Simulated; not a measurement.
# F6FeCs2Na, PBE: a self-consistent calculation at fixed positions

Program: an electronic-structure code (development build), plane waves with its own PAW datasets. The cell is a known structure type with other elements put in, at an estimated volume. It was generated, and needn't be a real material.

## Input

Lengths are in Å, energies in eV and positions fractional. Keys for the starting density, mixing and convergence are left out.

```yaml
crystal:
  lattice:
    - [0.0, 5.903105, 0.0]
    - [5.903105, 0.0, 0.0]
    - [2.951552, 2.951552, -4.321292]
  atoms:
    - { symbol: F, position: [0.231, 0.231, 0.538] }
    - { symbol: F, position: [0.769, 0.769, 0.462] }
    - { symbol: Fe, position: [0.0, 0.0, 0.0] }
    - { symbol: Cs, position: [0.75, 0.25, 0.5] }
    - { symbol: Cs, position: [0.25, 0.75, 0.5] }
    - { symbol: F, position: [0.221, 0.221, 0.0] }
    - { symbol: F, position: [0.221, 0.779, 0.0] }
    - { symbol: F, position: [0.779, 0.779, 0.0] }
    - { symbol: F, position: [0.779, 0.221, 0.0] }
    - { symbol: Na, position: [0.5, 0.5, 0.0] }
kpoints:
  mp_grid: { grid: [4, 4, 4], shift: [0.0, 0.0, 0.0] }
magnetization:
  spin_polarized: false
scf:
  occupations: { method: fermi_dirac }
  lower_state_search: "off"
hamiltonian:
  pseudopotentials: { kind: paw }
  xc: pbe
basis:
  ecutwfc: 420
```

## Result

- Free energy: -22166.3569 eV per cell, -2216.6357 eV per atom (its zero depends on the PAW datasets)
- Energy extrapolated to zero smearing: -22166.2254 eV per cell
- Valence electrons: 85
- k-points at the start of the run: 13
- Spin: not polarised

Electrons near each atom are the smooth valence density's integral over a sphere (radii in Å: F 0.96, Fe 1.40, Cs 1.40, Na 1.40). The spheres may overlap, only waves up to 11 Å⁻¹ are summed, and the values aren't ionic charges.

| Atom | Electrons |
|---|---|
| F 1 | 6.69 |
| F 2 | 6.69 |
| Fe 3 | 16.84 |
| Cs 4 | 6.74 |
| Cs 5 | 6.74 |
| F 6 | 6.73 |
| F 7 | 6.73 |
| F 8 | 6.73 |
| F 9 | 6.73 |
| Na 10 | 8.35 |

Long-wave Fourier components of the smooth valence density, as the integral over the cell of the density times exp(-iG·r), in electrons:

| h k l | d, Å | Re | Im |
|---|---|---|---|
| 0 1 0 | 4.875 | 12.1 | 0.00 |
| 1 0 0 | 4.875 | 12.1 | 0.00 |
| 0 1 1 | 4.875 | 12.1 | 0.00 |
| 1 0 1 | 4.875 | 12.1 | 0.00 |
| 0 0 1 | 4.321 | 23.2 | 0.00 |
| 1 1 1 | 4.174 | 23.8 | 0.00 |
| 1 -1 0 | 4.174 | 23.8 | 0.00 |
| 1 1 0 | 3.002 | 13.9 | 0.00 |
| 1 1 2 | 3.002 | 13.9 | 0.00 |
| 1 -1 1 | 3.002 | 13.9 | 0.00 |
| 1 -1 -1 | 3.002 | 13.9 | 0.00 |
| 0 2 1 | 2.952 | 14.1 | 0.00 |
| 2 0 1 | 2.952 | 14.1 | 0.00 |
| 0 1 -1 | 2.589 | 4.18 | 0.00 |

This state isn't known to be the ground state. Spin polarisation was switched off, and a magnetic state may lie much lower.
